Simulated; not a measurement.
# Yb2Ge4Al4, PBE +U: a self-consistent calculation at fixed positions

Program: an electronic-structure code (development build), plane waves with its own PAW datasets. The cell matches entry 8101261 of the Crystallography Open Database, at 1.048 times its volume per atom.

## Input

Lengths are in Å, energies in eV and positions fractional. Keys for the starting density, mixing and convergence are left out.

```yaml
crystal:
  lattice:
    - [4.24459024, 0.0, 0.0]
    - [-2.12229512, 3.67591936, 0.0]
    - [0.0, 0.0, 14.33180221]
  atoms:
    - { symbol: Yb, position: [0.0, 0.0, 0.0] }
    - { symbol: Yb, position: [0.0, 0.0, 0.5] }
    - { symbol: Ge, position: [0.3333, 0.6667, 0.37077] }
    - { symbol: Ge, position: [0.3333, 0.6667, 0.87077] }
    - { symbol: Ge, position: [0.6667, 0.3333, 0.12923] }
    - { symbol: Ge, position: [0.6667, 0.3333, 0.62923] }
    - { symbol: Al, position: [0.3333, 0.6667, 0.184] }
    - { symbol: Al, position: [0.3333, 0.6667, 0.684] }
    - { symbol: Al, position: [0.6667, 0.3333, 0.316] }
    - { symbol: Al, position: [0.6667, 0.3333, 0.816] }
kpoints:
  mp_grid: { grid: [5, 5, 2], shift: [0.0, 0.0, 0.0] }
magnetization:
  spin_polarized: true
scf:
  occupations: { method: gaussian, width: 0.2334 }
hamiltonian:
  pseudopotentials: { kind: paw }
  xc: pbe
  hubbard:
    projectors: all-electron-ortho-atomic
    sites: [{ species: Yb, l: f, u_eff: 6.11 }]
basis:
  ecutwfc: 420
```

## Result

- Free energy: -46922.9904 eV per cell, -4692.2990 eV per atom (its zero depends on the PAW datasets)
- Energy extrapolated to zero smearing: -46922.9577 eV per cell
- Valence electrons: 116
- k-points at the start of the run: 18
- Spin: collinear, with every site's spin moment under 0.01 μB

Electrons near each atom are the smooth valence density's integral over a sphere (radii in Å: Yb 1.40, Ge 1.40, Al 1.40). The spheres may overlap, only waves up to 11 Å⁻¹ are summed, and the values aren't ionic charges.

| Atom | Electrons |
|---|---|
| Yb 1 | 22.12 |
| Yb 2 | 22.12 |
| Ge 3 | 13.17 |
| Ge 4 | 13.17 |
| Ge 5 | 13.17 |
| Ge 6 | 13.17 |
| Al 7 | 2.05 |
| Al 8 | 2.05 |
| Al 9 | 2.05 |
| Al 10 | 2.05 |

Long-wave Fourier components of the smooth valence density, as its integral over the cell times exp(-iG·r), in electrons:

| h k l | d, Å | Re | Im |
|---|---|---|---|
| 0 0 2 | 7.166 | 35.4 | 0.00 |
| 1 -1 0 | 3.676 | 13.1 | 0.00 |
| 0 1 0 | 3.676 | 13.1 | 0.00 |
| 1 0 0 | 3.676 | 13.1 | 0.00 |
| 0 0 4 | 3.583 | -6.60 | 0.00 |
| 1 -1 2 | 3.271 | 3.04 | 0.00 |
| 1 -1 -2 | 3.271 | 70.2 | 0.00 |
| 0 1 2 | 3.271 | 3.03 | 0.00 |
| 0 1 -2 | 3.271 | 70.2 | 0.00 |
| 1 0 2 | 3.271 | 70.2 | 0.00 |
| 1 0 -2 | 3.271 | 3.03 | 0.00 |
| 1 -1 4 | 2.566 | 50.1 | 0.00 |
| 1 -1 -4 | 2.566 | 44.7 | 0.00 |
| 0 1 4 | 2.566 | 50.1 | 0.00 |

This state isn't known to be the ground state.
